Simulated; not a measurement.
# Ba2Mg2F8, PBE with spin-orbit coupling: a self-consistent calculation at fixed positions

Program: an electronic-structure code (development build), plane waves with its own PAW datasets. The cell is strained, with displaced atoms. It was generated, and needn't be a real material.

## Input

Lengths are in Å, energies in eV and positions fractional. Keys for the starting density, mixing and convergence are left out.

```yaml
crystal:
  lattice:
    - [4.120742, 0.030097, -0.047666]
    - [2.007482, -7.201216, -0.135235]
    - [0.067271, -0.089469, -5.922257]
  atoms:
    - { symbol: Ba, position: [0.891977, 0.289867, 0.467596] }
    - { symbol: Ba, position: [0.119934, 0.727865, 0.994634] }
    - { symbol: Mg, position: [0.368272, 0.168266, 0.982988] }
    - { symbol: Mg, position: [0.600649, 0.815416, 0.472214] }
    - { symbol: F, position: [0.279855, 0.372812, 0.180029] }
    - { symbol: F, position: [0.673241, 0.603131, 0.689122] }
    - { symbol: F, position: [0.359211, 0.326423, 0.765468] }
    - { symbol: F, position: [0.6781, 0.690183, 0.269366] }
    - { symbol: F, position: [0.448181, 0.064094, 0.29422] }
    - { symbol: F, position: [0.548702, 0.912952, 0.789714] }
    - { symbol: F, position: [0.910907, 0.188087, 0.036618] }
    - { symbol: F, position: [0.043426, 0.849474, 0.475025] }
kpoints:
  mp_grid: { grid: [5, 3, 3], shift: [0.5, 0.0, 0.0] }
magnetization:
  noncollinear: true
  spin_orbit: true
scf:
  occupations: { method: fermi_dirac, width: 0.0119 }
hamiltonian:
  pseudopotentials: { kind: paw_fr }
  xc: pbe
basis:
  ecutwfc: 420
```

## Result

- Free energy: -22242.0187 eV per cell, -1853.5016 eV per atom (its zero depends on the PAW datasets)
- Energy extrapolated to zero smearing: -22242.0187 eV per cell
- Valence electrons: 96
- k-points at the start of the run: 23
- Spin: spinor wavefunctions, with every site's spin moment under 0.01 μB

Electrons near each atom are the smooth valence density's integral over a sphere (radii in Å: Ba 1.40, Mg 1.40, F 0.96). The spheres may overlap, only waves up to 11 Å⁻¹ are summed, and the values aren't ionic charges.

| Atom | Electrons |
|---|---|
| Ba 1 | 7.36 |
| Ba 2 | 7.33 |
| Mg 3 | 10.59 |
| Mg 4 | 11.54 |
| F 5 | 6.76 |
| F 6 | 6.73 |
| F 7 | 6.79 |
| F 8 | 6.91 |
| F 9 | 6.76 |
| F 10 | 6.74 |
| F 11 | 6.75 |
| F 12 | 6.74 |

Long-wave Fourier components of the smooth valence density, as its integral over the cell times exp(-iG·r), in electrons:

| h k l | d, Å | Re | Im |
|---|---|---|---|
| 0 1 0 | 7.213 | 7.75 | 0.14 |
| 0 0 1 | 5.919 | 0.09 | -4.14 |
| 0 1 1 | 4.646 | -1.93 | -19.9 |
| 0 1 -1 | 4.508 | 1.42 | -14.4 |
| 1 0 0 | 3.977 | -15.1 | 0.30 |
| 1 1 0 | 3.946 | -22.8 | -3.30 |
| 0 2 0 | 3.607 | -23.3 | 3.60 |
| 1 1 1 | 3.330 | -0.73 | 12.4 |
| 1 0 1 | 3.323 | -0.71 | -19.8 |
| 1 0 -1 | 3.280 | 2.05 | -10.1 |
| 1 1 -1 | 3.237 | -0.64 | 7.71 |
| 1 -1 0 | 3.152 | 12.1 | 0.83 |
| 0 2 1 | 3.123 | -7.52 | -12.1 |
| 1 2 0 | 3.105 | 2.01 | 0.08 |

This state isn't known to be the ground state.
